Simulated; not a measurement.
# CaF6Pd, r2SCAN: a self-consistent calculation at fixed positions

Program: an electronic-structure code (development build), plane waves with its own PAW datasets. The cell matches entry 1537399 of the Crystallography Open Database, at 1.017 times its volume per atom.

## Input

Lengths are in Å, energies in eV and positions fractional. Keys for the starting density, mixing and convergence are left out.

```yaml
crystal:
  lattice:
    - [2.60942958, 1.5065509, 4.8903727]
    - [-2.60942958, 1.5065509, 4.8903727]
    - [0.0, -3.01311185, 4.8903727]
  atoms:
    - { symbol: Ca, position: [0.5, 0.5, 0.5] }
    - { symbol: F, position: [0.249, 0.636, 0.905] }
    - { symbol: F, position: [0.905, 0.249, 0.636] }
    - { symbol: F, position: [0.636, 0.905, 0.249] }
    - { symbol: F, position: [0.751, 0.364, 0.095] }
    - { symbol: F, position: [0.095, 0.751, 0.364] }
    - { symbol: F, position: [0.364, 0.095, 0.751] }
    - { symbol: Pd, position: [0.0, 0.0, 0.0] }
kpoints:
  mp_grid: { grid: [4, 4, 4], shift: [0.5, 0.5, 0.5] }
magnetization:
  spin_polarized: false
scf:
  occupations: { method: fermi_dirac }
  lower_state_search: "off"
hamiltonian:
  pseudopotentials: { kind: paw }
  xc: r2scan
basis:
  ecutwfc: 500
```

## Result

- Free energy: -13668.5912 eV per cell, -1708.5739 eV per atom (its zero depends on the PAW datasets)
- Energy extrapolated to zero smearing: -13668.5912 eV per cell
- Valence electrons: 70
- k-points at the start of the run: 12
- Spin: not polarised

Electrons near each atom are the smooth valence density's integral over a sphere (radii in Å: Ca 1.40, F 0.96, Pd 1.40). The spheres may overlap, only waves up to 11 Å⁻¹ are summed, and the values aren't ionic charges.

| Atom | Electrons |
|---|---|
| Ca 1 | 8.58 |
| F 2 | 6.74 |
| F 3 | 6.74 |
| F 4 | 6.74 |
| F 5 | 6.74 |
| F 6 | 6.74 |
| F 7 | 6.74 |
| Pd 8 | 18.16 |

Long-wave Fourier components of the smooth valence density, as its integral over the cell times exp(-iG·r), in electrons:

| h k l | d, Å | Re | Im |
|---|---|---|---|
| 1 1 1 | 4.890 | 16.8 | 0.00 |
| 0 0 1 | 4.319 | 9.02 | 0.00 |
| 1 0 0 | 4.319 | 9.02 | 0.00 |
| 0 1 0 | 4.319 | 9.02 | 0.00 |
| 0 1 1 | 3.848 | 24.0 | 0.00 |
| 1 0 1 | 3.848 | 24.0 | 0.00 |
| 1 1 0 | 3.848 | 24.0 | 0.00 |
| 1 1 2 | 2.848 | 13.4 | 0.00 |
| 2 1 1 | 2.848 | 13.4 | 0.00 |
| 1 2 1 | 2.848 | 13.4 | 0.00 |
| 1 -1 0 | 2.609 | 0.65 | 0.00 |
| 0 1 -1 | 2.609 | 0.65 | 0.00 |
| 1 0 -1 | 2.609 | 0.65 | 0.00 |
| 2 1 2 | 2.461 | 4.71 | 0.00 |

This state isn't known to be the ground state.
